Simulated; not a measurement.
# Ni3Lu, r2SCAN: a self-consistent calculation at fixed positions

Program: an electronic-structure code (development build), plane waves with its own PAW datasets. The cell is a known structure type with other elements put in, at an estimated volume. It was generated, and needn't be a real material.

## Input

Lengths are in Å, energies in eV and positions fractional. Keys for the starting density, mixing and convergence are left out.

```yaml
crystal:
  lattice:
    - [3.769098, 0.0, 0.0]
    - [0.0, 3.769098, 0.0]
    - [0.0, 0.0, 3.769098]
  atoms:
    - { symbol: Ni, position: [0.0, 0.5, 0.5], spin: 2.0 }
    - { symbol: Ni, position: [0.5, 0.0, 0.5], spin: -2.0 }
    - { symbol: Ni, position: [0.5, 0.5, 0.0], spin: -2.0 }
    - { symbol: Lu, position: [0.0, 0.0, 0.0] }
kpoints:
  mp_grid: { grid: [5, 5, 5], shift: [0.0, 0.0, 0.0] }
magnetization:
  spin_polarized: true
scf:
  occupations: { method: fermi_dirac, width: 0.0438 }
hamiltonian:
  pseudopotentials: { kind: paw }
  xc: r2scan
basis:
  ecutwfc: 500
```

## Result

- Free energy: -32280.7324 eV per cell, -8070.1831 eV per atom (its zero depends on the PAW datasets)
- Energy extrapolated to zero smearing: -32280.7240 eV per cell
- Valence electrons: 79
- k-points at the start of the run: 18
- Spin: collinear
- Total spin moment of the cell: about -0.4 μB

Electrons near each atom are the smooth valence density's integral over a sphere (radii in Å: Ni 1.38, Lu 1.40). The spheres may overlap, only waves up to 11 Å⁻¹ are summed, and the values aren't ionic charges. The spin moments are the program's own, from other spheres that don't overlap.

| Atom | Electrons | Spin moment, μB |
|---|---|---|
| Ni 1 | 17.81 | -0.20 |
| Ni 2 | 17.81 | -0.20 |
| Ni 3 | 17.81 | -0.20 |
| Lu 4 | 23.36 | 0.04 |

Long-wave Fourier components of the smooth valence density, as its integral over the cell times exp(-iG·r), in electrons:

| h k l | d, Å | Re | Im |
|---|---|---|---|
| 0 0 1 | 3.769 | 4.37 | 0.00 |
| 0 1 0 | 3.769 | 4.37 | 0.00 |
| 1 0 0 | 3.769 | 4.37 | 0.00 |
| 0 1 1 | 2.665 | 3.16 | 0.00 |
| 0 1 -1 | 2.665 | 3.16 | 0.00 |
| 1 0 1 | 2.665 | 3.16 | 0.00 |
| 1 0 -1 | 2.665 | 3.16 | 0.00 |
| 1 1 0 | 2.665 | 3.16 | 0.00 |
| 1 -1 0 | 2.665 | 3.16 | 0.00 |
| 1 1 1 | 2.176 | 47.2 | 0.00 |
| 1 1 -1 | 2.176 | 47.2 | 0.00 |
| 1 -1 1 | 2.176 | 47.2 | 0.00 |
| 1 -1 -1 | 2.176 | 47.2 | 0.00 |
| 0 0 2 | 1.885 | 41.7 | 0.00 |

This state isn't known to be the ground state.
